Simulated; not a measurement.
# I2K2, r2SCAN: a self-consistent calculation at fixed positions

Program: an electronic-structure code (development build), plane waves with its own PAW datasets. The cell is a known structure type with other elements put in, then strained and with its atoms displaced. It was generated, and needn't be a real material.

## Input

Lengths are in Å, energies in eV and positions fractional. Keys for the starting density, mixing and convergence are left out.

```yaml
crystal:
  lattice:
    - [-0.171964, 5.229233, 0.013438]
    - [5.057221, -2.778411, 0.005158]
    - [3.275528, 2.477808, -9.712691]
  atoms:
    - { symbol: I, position: [0.452494, 0.734225, 0.765855] }
    - { symbol: I, position: [0.533053, 0.267377, 0.221712] }
    - { symbol: K, position: [0.043581, 0.002879, 0.986327] }
    - { symbol: K, position: [0.993493, 0.463505, 0.530812] }
kpoints:
  mp_grid: { grid: [4, 4, 2], shift: [0.0, 0.0, 0.0] }
magnetization:
  spin_polarized: false
scf:
  occupations: { method: gaussian, width: 0.2135 }
  lower_state_search: "off"
hamiltonian:
  pseudopotentials: { kind: paw }
  xc: r2scan
basis:
  ecutwfc: 500
```

## Result

- Free energy: -18147.0459 eV per cell, -4536.7615 eV per atom (its zero depends on the PAW datasets)
- Energy extrapolated to zero smearing: -18147.0459 eV per cell
- Valence electrons: 52
- k-points at the start of the run: 20
- Spin: not polarised

Electrons near each atom are the smooth valence density's integral over a sphere (radii in Å: I 1.40, K 1.40). The spheres may overlap, only waves up to 11 Å⁻¹ are summed, and the values aren't ionic charges.

| Atom | Electrons |
|---|---|
| I 1 | 15.11 |
| I 2 | 15.09 |
| K 3 | 7.78 |
| K 4 | 7.77 |

Long-wave Fourier components of the smooth valence density, as its integral over the cell times exp(-iG·r), in electrons:

| h k l | d, Å | Re | Im |
|---|---|---|---|
| 0 0 1 | 9.727 | 4.67 | 2.36 |
| 0 1 1 | 4.895 | -14.2 | -0.24 |
| 0 0 2 | 4.864 | -13.6 | -3.51 |
| 1 -1 0 | 4.738 | -4.14 | -0.65 |
| 0 1 0 | 4.696 | -2.62 | -1.62 |
| 1 0 1 | 4.486 | 3.00 | 0.03 |
| 1 -1 1 | 4.391 | -13.8 | -5.91 |
| 1 0 0 | 4.204 | -12.4 | -2.59 |
| 1 -1 -1 | 4.139 | 36.7 | -1.81 |
| 0 1 2 | 4.108 | -4.32 | 1.63 |
| 1 0 2 | 3.954 | 36.5 | 0.36 |
| 0 1 -1 | 3.777 | 34.7 | 0.78 |
| 1 -1 2 | 3.529 | -1.98 | 2.26 |
| 1 0 -1 | 3.438 | -8.79 | -3.35 |

This state isn't known to be the ground state.
